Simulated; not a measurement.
# Os, r2SCAN with spin-orbit coupling: a self-consistent calculation at fixed positions

Program: an electronic-structure code (development build), plane waves with its own PAW datasets. The cell is a known structure type with other elements put in, then strained and with its atoms displaced. It was generated, and needn't be a real material.

## Input

Lengths are in Å, energies in eV and positions fractional. Keys for the starting density, mixing and convergence are left out.

```yaml
crystal:
  lattice:
    - [-0.016865, 1.989403, 1.998454]
    - [2.00219, -0.037343, 2.018932]
    - [1.987118, 1.994808, -0.02227]
  atoms:
    - { symbol: Os, position: [0.937983, 0.972969, 0.028022], spin: 2, spin_axis: [0.70572, 0.70845, -0.00791] }
kpoints:
  mp_grid: { grid: [8, 8, 8], shift: [0.5, 0.0, 0.0] }
magnetization:
  noncollinear: true
  spin_orbit: true
scf:
  occupations: { method: cold, width: 0.0215 }
hamiltonian:
  pseudopotentials: { kind: paw_fr }
  xc: r2scan
basis:
  ecutwfc: 500
```

## Result

- Free energy: -11372.4875 eV per cell, -11372.4875 eV per atom (its zero depends on the PAW datasets)
- Energy extrapolated to zero smearing: -11372.4875 eV per cell
- Valence electrons: 16
- k-points at the start of the run: 256
- Spin: spinor wavefunctions
- Total spin moment of the cell: about (0.0, 0.0, 0.0) μB

Electrons near each atom are the smooth valence density's integral over a sphere (radii in Å: Os 1.40). The spheres may overlap, only waves up to 11 Å⁻¹ are summed, and the values aren't ionic charges. The spin moments are the program's own, under a smooth weight round each atom that overlaps its neighbours', so an atom can show some of a neighbour's spin and they needn't add up to the total.

| Atom | Electrons | Spin moment (x, y, z), μB |
|---|---|---|
| Os 1 | 14.74 | 0.01, 0.01, 0.00 |

Long-wave Fourier components of the smooth valence density, as its integral over the cell times exp(-iG·r), in electrons:

| h k l | d, Å | Re | Im |
|---|---|---|---|
| 0 1 0 | 2.350 | 6.52 | 1.12 |
| 0 0 1 | 2.327 | 6.41 | -1.14 |
| 1 0 0 | 2.319 | 6.00 | 2.46 |
| 1 1 1 | 2.293 | 5.90 | 2.38 |
| 1 1 0 | 2.019 | 4.36 | 2.73 |
| 1 0 1 | 2.010 | 4.99 | 1.08 |
| 0 1 1 | 2.003 | 5.07 | -0.03 |
| 0 1 -1 | 1.440 | 2.16 | 0.78 |
| 1 -1 0 | 1.430 | 2.20 | 0.49 |
| 1 0 -1 | 1.423 | 1.87 | 1.19 |
| 1 2 1 | 1.421 | 1.87 | 1.16 |
| 2 1 1 | 1.410 | 1.54 | 1.50 |
| 1 1 2 | 1.408 | 2.09 | 0.44 |
| 1 2 0 | 1.225 | 0.90 | 0.80 |

This state isn't known to be the ground state.
